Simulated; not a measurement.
# Np4, r2SCAN: a self-consistent calculation at fixed positions

Program: an electronic-structure code (development build), plane waves with its own PAW datasets. The cell matches entry 9008586 of the Crystallography Open Database, at 1.000 times its volume per atom.

## Input

Lengths are in Å, energies in eV and positions fractional. Keys for the starting density, mixing and convergence are left out.

```yaml
crystal:
  lattice:
    - [4.897, 0.0, 0.0]
    - [0.0, 4.897, 0.0]
    - [0.0, 0.0, 3.388]
  atoms:
    - { symbol: Np, position: [0.0, 0.0, 0.0], spin: 3.0 }
    - { symbol: Np, position: [0.5, 0.5, 0.0], spin: 3.0 }
    - { symbol: Np, position: [0.0, 0.5, 0.625], spin: 3.0 }
    - { symbol: Np, position: [0.5, 0.0, 0.375], spin: 3.0 }
kpoints:
  mp_grid: { grid: [4, 4, 5], shift: [0.0, 0.0, 0.5] }
magnetization:
  spin_polarized: true
scf:
  occupations: { method: fermi_dirac, width: 0.0997 }
hamiltonian:
  pseudopotentials: { kind: paw }
  xc: r2scan
basis:
  ecutwfc: 500
```

## Result

- Free energy: -58287.5734 eV per cell, -14571.8934 eV per atom (its zero depends on the PAW datasets)
- Energy extrapolated to zero smearing: -58287.4333 eV per cell
- Valence electrons: 60
- k-points at the start of the run: 42 (the crystal's symmetry wasn't imposed)
- Spin: collinear
- Total spin moment of the cell: about 0.0 μB

Electrons near each atom are the smooth valence density's integral over a sphere (radii in Å: Np 1.40). The spheres may overlap, only waves up to 11 Å⁻¹ are summed, and the values aren't ionic charges. The spin moments are the program's own, from other spheres that don't overlap.

| Atom | Electrons | Spin moment, μB |
|---|---|---|
| Np 1 | 12.77 | 2.48 |
| Np 2 | 12.77 | -2.48 |
| Np 3 | 12.76 | 2.69 |
| Np 4 | 12.76 | -2.69 |

Long-wave Fourier components of the smooth valence density, as the integral over the cell of the density times exp(-iG·r), in electrons:

| h k l | d, Å | Re | Im |
|---|---|---|---|
| 0 0 1 | 3.388 | 4.62 | 0.00 |
| 0 1 1 | 2.786 | 0.00 | -8.32 |
| 0 1 -1 | 2.786 | 0.00 | 8.32 |
| 1 0 1 | 2.786 | 0.00 | 8.29 |
| 1 0 -1 | 2.786 | 0.00 | -8.29 |
| 0 2 0 | 2.449 | 18.0 | 0.00 |
| 2 0 0 | 2.449 | 18.0 | 0.00 |
| 1 1 1 | 2.422 | 15.0 | -0.01 |
| 1 1 -1 | 2.422 | 15.0 | -0.01 |
| 1 -1 1 | 2.422 | 15.0 | -0.01 |
| 1 -1 -1 | 2.422 | 15.0 | -0.01 |
| 0 2 1 | 1.984 | 1.61 | 0.00 |
| 0 2 -1 | 1.984 | 1.61 | 0.00 |
| 2 0 1 | 1.984 | 1.57 | 0.01 |

This state isn't known to be the ground state. An open f shell has many self-consistent states, and a run often ends in a higher one.
